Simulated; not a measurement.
# PtK2Cl6, BLYP: a self-consistent calculation at fixed positions

Program: an electronic-structure code (development build), plane waves with its own PAW datasets. The cell matches entry 1010509 of the Crystallography Open Database, at 0.992 times its volume per atom.

## Input

Lengths are in Å, energies in eV and positions fractional. Keys for the starting density, mixing and convergence are left out.

```yaml
crystal:
  lattice:
    - [0.0, 4.851849, 4.851849]
    - [4.851849, 0.0, 4.851849]
    - [4.851849, 4.851849, 0.0]
  atoms:
    - { symbol: Pt, position: [0.0, 0.0, 0.0] }
    - { symbol: K, position: [0.25, 0.25, 0.25] }
    - { symbol: K, position: [0.75, 0.75, 0.75] }
    - { symbol: Cl, position: [0.76, 0.24, 0.24] }
    - { symbol: Cl, position: [0.24, 0.76, 0.24] }
    - { symbol: Cl, position: [0.24, 0.76, 0.76] }
    - { symbol: Cl, position: [0.76, 0.24, 0.76] }
    - { symbol: Cl, position: [0.24, 0.24, 0.76] }
    - { symbol: Cl, position: [0.76, 0.76, 0.24] }
kpoints:
  mp_grid: { grid: [3, 3, 3], shift: [0.0, 0.0, 0.0] }
magnetization:
  spin_polarized: false
scf:
  occupations: { method: fermi_dirac }
  lower_state_search: "off"
hamiltonian:
  pseudopotentials: { kind: paw }
  xc: blyp
basis:
  ecutwfc: 420
```

## Result

- Free energy: -22154.4612 eV per cell, -2461.6068 eV per atom (its zero depends on the PAW datasets)
- Energy extrapolated to zero smearing: -22154.4611 eV per cell
- Valence electrons: 78
- k-points at the start of the run: 4
- Spin: not polarised

Electrons near each atom are the smooth valence density's integral over a sphere (radii in Å: Pt 1.40, K 1.40, Cl 1.28). The spheres may overlap, only waves up to 11 Å⁻¹ are summed, and the values aren't ionic charges.

| Atom | Electrons |
|---|---|
| Pt 1 | 17.17 |
| K 2 | 7.80 |
| K 3 | 7.80 |
| Cl 4 | 6.24 |
| Cl 5 | 6.24 |
| Cl 6 | 6.24 |
| Cl 7 | 6.24 |
| Cl 8 | 6.24 |
| Cl 9 | 6.24 |

Long-wave Fourier components of the smooth valence density, as its integral over the cell times exp(-iG·r), in electrons:

| h k l | d, Å | Re | Im |
|---|---|---|---|
| 0 1 0 | 5.602 | 17.4 | 0.00 |
| 1 0 0 | 5.602 | 17.4 | 0.00 |
| 1 1 1 | 5.602 | 17.4 | 0.00 |
| 0 0 1 | 5.602 | 17.4 | 0.00 |
| 0 1 1 | 4.852 | 11.5 | 0.00 |
| 1 0 1 | 4.852 | 11.5 | 0.00 |
| 1 1 0 | 4.852 | 11.5 | 0.00 |
| 1 1 2 | 3.431 | 14.8 | 0.00 |
| 1 2 1 | 3.431 | 14.8 | 0.00 |
| 1 -1 0 | 3.431 | 14.8 | 0.00 |
| 2 1 1 | 3.431 | 14.8 | 0.00 |
| 0 1 -1 | 3.431 | 14.8 | 0.00 |
| 1 0 -1 | 3.431 | 14.8 | 0.00 |
| 0 2 1 | 2.926 | 10.1 | 0.00 |

This state isn't known to be the ground state.
